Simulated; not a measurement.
# C2As, a composed functional: a self-consistent calculation at fixed positions

Program: an electronic-structure code (development build), plane waves with its own PAW datasets. The cell is a known structure type with other elements put in, then strained and with its atoms displaced. It was generated, and needn't be a real material.

## Input

Lengths are in Å, energies in eV and positions fractional. Keys for the starting density, mixing and convergence are left out.

```yaml
crystal:
  lattice:
    - [0.042842, 3.624051, -0.017647]
    - [3.526588, 0.042842, -0.023008]
    - [1.811502, 1.853991, -4.301867]
  atoms:
    - { symbol: C, position: [0.709003, 0.213287, 0.560401] }
    - { symbol: C, position: [0.304955, 0.734773, 0.441527] }
    - { symbol: As, position: [0.058318, 0.00652, 0.947113] }
kpoints:
  mp_grid: { grid: [5, 6, 4], shift: [0.0, 0.0, 0.5] }
magnetization:
  spin_polarized: false
scf:
  occupations: { method: fermi_dirac, width: 0.1491 }
  lower_state_search: "off"
hamiltonian:
  pseudopotentials: { kind: paw }
  xc: { exchange: r2scan, correlation: pbe }
basis:
  ecutwfc: 500
```

## Result

- Free energy: -5355.9863 eV per cell, -1785.3288 eV per atom (its zero depends on the PAW datasets)
- Energy extrapolated to zero smearing: -5355.9303 eV per cell
- Valence electrons: 23
- k-points at the start of the run: 60
- Spin: not polarised

Electrons near each atom are the smooth valence density's integral over a sphere (radii in Å: C 1.06, As 1.40). The spheres may overlap, only waves up to 11 Å⁻¹ are summed, and the values aren't ionic charges.

| Atom | Electrons |
|---|---|
| C 1 | 3.05 |
| C 2 | 2.97 |
| As 3 | 13.50 |

Long-wave Fourier components of the smooth valence density, as its integral over the cell times exp(-iG·r), in electrons:

| h k l | d, Å | Re | Im |
|---|---|---|---|
| 0 0 1 | 4.281 | 5.74 | 3.92 |
| 1 0 1 | 3.348 | 10.2 | -0.39 |
| 1 0 0 | 3.325 | 8.42 | -3.65 |
| 0 1 1 | 3.275 | 11.4 | 3.26 |
| 0 1 0 | 3.246 | 10.7 | -0.41 |
| 1 1 1 | 2.558 | 5.43 | -1.05 |
| 1 -1 0 | 2.497 | 5.11 | -2.14 |
| 1 0 2 | 2.252 | 8.79 | 2.33 |
| 0 1 2 | 2.232 | 4.81 | 4.34 |
| 1 0 -1 | 2.232 | 7.63 | -5.12 |
| 1 1 2 | 2.211 | 9.99 | 2.24 |
| 0 1 -1 | 2.205 | 6.23 | -3.00 |
| 1 1 0 | 2.180 | 9.39 | -2.80 |
| 1 -1 -1 | 2.159 | 8.04 | -5.07 |

This state isn't known to be the ground state.
